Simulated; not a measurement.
# S2Ce2F2, PBE: a self-consistent calculation at fixed positions

Program: an electronic-structure code (development build), plane waves with its own PAW datasets. The cell matches entry 1532162 of the Crystallography Open Database, at 0.964 times its volume per atom.

## Input

Lengths are in Å, energies in eV and positions fractional. Keys for the starting density, mixing and convergence are left out.

```yaml
crystal:
  lattice:
    - [3.95290339, 0.0, 0.0]
    - [0.0, 3.95290339, 0.0]
    - [0.0, 0.0, 6.87779307]
  atoms:
    - { symbol: S, position: [0.25, 0.25, 0.6493] }
    - { symbol: S, position: [0.75, 0.75, 0.3507] }
    - { symbol: Ce, position: [0.25, 0.25, 0.22921] }
    - { symbol: Ce, position: [0.75, 0.75, 0.77079] }
    - { symbol: F, position: [0.75, 0.25, 0.0] }
    - { symbol: F, position: [0.25, 0.75, 0.0] }
kpoints:
  mp_grid: { grid: [5, 5, 3], shift: [0.0, 0.0, 0.0] }
magnetization:
  spin_polarized: false
scf:
  occupations: { method: cold, width: 0.0344 }
  lower_state_search: "off"
hamiltonian:
  pseudopotentials: { kind: paw }
  xc: pbe
basis:
  ecutwfc: 420
```

## Result

- Free energy: -16583.6585 eV per cell, -2763.9431 eV per atom (its zero depends on the PAW datasets)
- Energy extrapolated to zero smearing: -16583.6561 eV per cell
- Valence electrons: 50
- k-points at the start of the run: 12
- Spin: not polarised

Electrons near each atom are the smooth valence density's integral over a sphere (radii in Å: S 1.32, Ce 1.40, F 0.96). The spheres may overlap, only waves up to 11 Å⁻¹ are summed, and the values aren't ionic charges.

| Atom | Electrons |
|---|---|
| S 1 | 5.42 |
| S 2 | 5.42 |
| Ce 3 | 9.27 |
| Ce 4 | 9.27 |
| F 5 | 6.72 |
| F 6 | 6.72 |

Long-wave Fourier components of the smooth valence density, as its integral over the cell times exp(-iG·r), in electrons:

| h k l | d, Å | Re | Im |
|---|---|---|---|
| 0 0 1 | 6.878 | 9.64 | 0.00 |
| 0 0 2 | 3.439 | -1.33 | 0.00 |
| 0 1 1 | 3.427 | -5.76 | 0.00 |
| 0 1 -1 | 3.427 | 5.76 | 0.00 |
| 1 0 1 | 3.427 | -5.76 | 0.00 |
| 1 0 -1 | 3.427 | 5.76 | 0.00 |
| 1 1 0 | 2.795 | -2.21 | 0.00 |
| 1 -1 0 | 2.795 | 2.21 | 0.00 |
| 0 1 2 | 2.595 | -5.55 | 0.00 |
| 0 1 -2 | 2.595 | 5.55 | 0.00 |
| 1 0 2 | 2.595 | -5.55 | 0.00 |
| 1 0 -2 | 2.595 | 5.55 | 0.00 |
| 1 1 1 | 2.590 | 11.5 | 0.00 |
| 1 1 -1 | 2.590 | 11.5 | 0.00 |

This state isn't known to be the ground state.
